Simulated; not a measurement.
# Pr2Re2SiC, PBE +U: a self-consistent calculation at fixed positions

Program: an electronic-structure code (development build), plane waves with its own PAW datasets. The cell is a known structure type with other elements put in, then strained and with its atoms displaced. It was generated, and needn't be a real material.

## Input

Lengths are in Å, energies in eV and positions fractional. Keys for the starting density, mixing and convergence are left out.

```yaml
crystal:
  lattice:
    - [-1.98371, 3.012362, 4.490613]
    - [4.007064, 0.033433, -0.005058]
    - [2.034713, 3.162024, -4.569568]
  atoms:
    - { symbol: Pr, position: [0.2915, 0.781502, 0.687875], spin: 2.0 }
    - { symbol: Pr, position: [0.664991, 0.16954, 0.292618], spin: 2.0 }
    - { symbol: Re, position: [0.826493, 0.514585, 0.786547], spin: 2.0 }
    - { symbol: Re, position: [0.205506, 0.490496, 0.207475], spin: 2.0 }
    - { symbol: Si, position: [0.972509, 0.006163, 0.963149] }
    - { symbol: C, position: [0.47885, 0.529762, 0.514593] }
kpoints:
  mp_grid: { grid: [4, 5, 4], shift: [0.5, 0.5, 0.0] }
magnetization:
  spin_polarized: true
scf:
  occupations: { method: gaussian, width: 0.2357 }
hamiltonian:
  pseudopotentials: { kind: paw }
  xc: pbe
  hubbard:
    projectors: all-electron-ortho-atomic
    sites: [{ species: Pr, l: f, u_eff: 3.89 }]
basis:
  ecutwfc: 420
```

## Result

- Free energy: -36489.8576 eV per cell, -6081.6429 eV per atom (its zero depends on the PAW datasets)
- Energy extrapolated to zero smearing: -36489.7936 eV per cell
- Valence electrons: 64
- k-points at the start of the run: 40
- Spin: collinear
- Total spin moment of the cell: about 4.2 μB

Electrons near each atom are the smooth valence density's integral over a sphere (radii in Å: Pr 1.40, Re 1.40, Si 1.40, C 1.06). The spheres may overlap, only waves up to 11 Å⁻¹ are summed, and the values aren't ionic charges. The spin moments are the program's own, from other spheres that don't overlap.

| Atom | Electrons | Spin moment, μB |
|---|---|---|
| Pr 1 | 10.59 | 1.89 |
| Pr 2 | 10.48 | 1.94 |
| Re 3 | 14.45 | -0.02 |
| Re 4 | 14.32 | -0.02 |
| Si 5 | 4.20 | 0.00 |
| C 6 | 4.27 | -0.01 |

Long-wave Fourier components of the smooth valence density, as its integral over the cell times exp(-iG·r), in electrons:

| h k l | d, Å | Re | Im |
|---|---|---|---|
| 0 0 1 | 5.162 | -0.92 | 0.69 |
| 1 0 0 | 5.040 | 1.00 | -1.89 |
| 1 0 -1 | 4.526 | 15.1 | -3.11 |
| 1 -1 -1 | 3.667 | -15.4 | 0.48 |
| 0 1 0 | 3.661 | -16.0 | 1.62 |
| 0 1 1 | 3.386 | -14.8 | -3.33 |
| 1 -1 0 | 3.336 | -14.6 | 1.88 |
| 1 0 1 | 3.086 | 1.10 | 4.12 |
| 1 0 -2 | 2.739 | 9.00 | -1.08 |
| 1 -1 -2 | 2.732 | 7.21 | 0.22 |
| 0 1 -1 | 2.701 | 7.70 | 0.32 |
| 1 1 0 | 2.691 | 3.21 | 2.66 |
| 2 0 -1 | 2.684 | 14.0 | -0.42 |
| 2 -1 -1 | 2.670 | 3.28 | 2.81 |

This state isn't known to be the ground state. An open f shell has many self-consistent states, and a run often ends in a higher one.
